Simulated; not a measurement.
# Sr2S2Cu2Br2, revPBE +U with spin-orbit coupling: a self-consistent calculation at fixed positions

Program: an electronic-structure code (development build), plane waves with its own PAW datasets. The cell is a known structure type with other elements put in, at an estimated volume. It was generated, and needn't be a real material.

## Input

Lengths are in Å, energies in eV and positions fractional. Keys for the starting density, mixing and convergence are left out.

```yaml
crystal:
  lattice:
    - [4.351047, 0.0, 0.0]
    - [0.0, 4.351047, 0.0]
    - [0.0, 0.0, 9.523689]
  atoms:
    - { symbol: Sr, position: [0.25, 0.25, 0.1677] }
    - { symbol: Sr, position: [0.75, 0.75, 0.8323] }
    - { symbol: S, position: [0.25, 0.25, 0.6648] }
    - { symbol: S, position: [0.75, 0.75, 0.3352] }
    - { symbol: Cu, position: [0.25, 0.75, 0.0], spin: 1, spin_axis: [0.0, 0.0, 1.0] }
    - { symbol: Cu, position: [0.75, 0.25, 0.0], spin: 1, spin_axis: [0.0, 0.0, 1.0] }
    - { symbol: Br, position: [0.25, 0.75, 0.5] }
    - { symbol: Br, position: [0.75, 0.25, 0.5] }
kpoints:
  mp_grid: { grid: [4, 4, 2], shift: [0.5, 0.5, 0.5] }
magnetization:
  noncollinear: true
  spin_orbit: true
scf:
  occupations: { method: fermi_dirac }
hamiltonian:
  pseudopotentials: { kind: paw_fr }
  xc: revpbe
  hubbard:
    projectors: all-electron-ortho-atomic
    sites: [{ species: Cu, l: d, u_eff: 1.96 }]
basis:
  ecutwfc: 420
```

## Result

- Free energy: -27738.0467 eV per cell, -3467.2558 eV per atom (its zero depends on the PAW datasets)
- Energy extrapolated to zero smearing: -27737.9138 eV per cell
- Valence electrons: 84
- k-points at the start of the run: 3
- Spin: spinor wavefunctions, with every site's spin moment under 0.01 μB

Electrons near each atom are the smooth valence density's integral over a sphere (radii in Å: Sr 1.40, S 1.32, Cu 1.40, Br 1.40). The spheres may overlap, only waves up to 11 Å⁻¹ are summed, and the values aren't ionic charges.

| Atom | Electrons |
|---|---|
| Sr 1 | 8.13 |
| Sr 2 | 8.13 |
| S 3 | 5.11 |
| S 4 | 5.11 |
| Cu 5 | 18.50 |
| Cu 6 | 18.50 |
| Br 7 | 6.07 |
| Br 8 | 6.07 |

Eigenvalues of the Hubbard occupation matrices (spin and orbital together):

- Cu 5 3d: 0.99 0.99 0.99 0.99 0.99 0.99 0.99 0.99 0.99 0.99
- Cu 6 3d: 0.99 0.99 0.99 0.99 0.99 0.99 0.99 0.99 0.99 0.99

Long-wave Fourier components of the smooth valence density, as its integral over the cell times exp(-iG·r), in electrons:

| h k l | d, Å | Re | Im |
|---|---|---|---|
| 0 0 1 | 9.524 | 27.4 | 0.00 |
| 0 0 2 | 4.762 | 32.5 | 0.00 |
| 0 1 1 | 3.958 | -3.97 | 0.00 |
| 0 1 -1 | 3.958 | 3.97 | 0.00 |
| 1 0 1 | 3.958 | -3.97 | 0.00 |
| 1 0 -1 | 3.958 | 3.97 | 0.00 |
| 0 1 2 | 3.212 | -13.6 | 0.00 |
| 0 1 -2 | 3.212 | 13.6 | 0.00 |
| 1 0 2 | 3.212 | -13.6 | 0.00 |
| 1 0 -2 | 3.212 | 13.6 | 0.00 |
| 0 0 3 | 3.175 | 19.4 | 0.00 |
| 1 1 0 | 3.077 | 20.4 | 0.00 |
| 1 -1 0 | 3.077 | -20.4 | 0.00 |
| 1 1 1 | 2.928 | 21.5 | 0.00 |

This state isn't known to be the ground state.
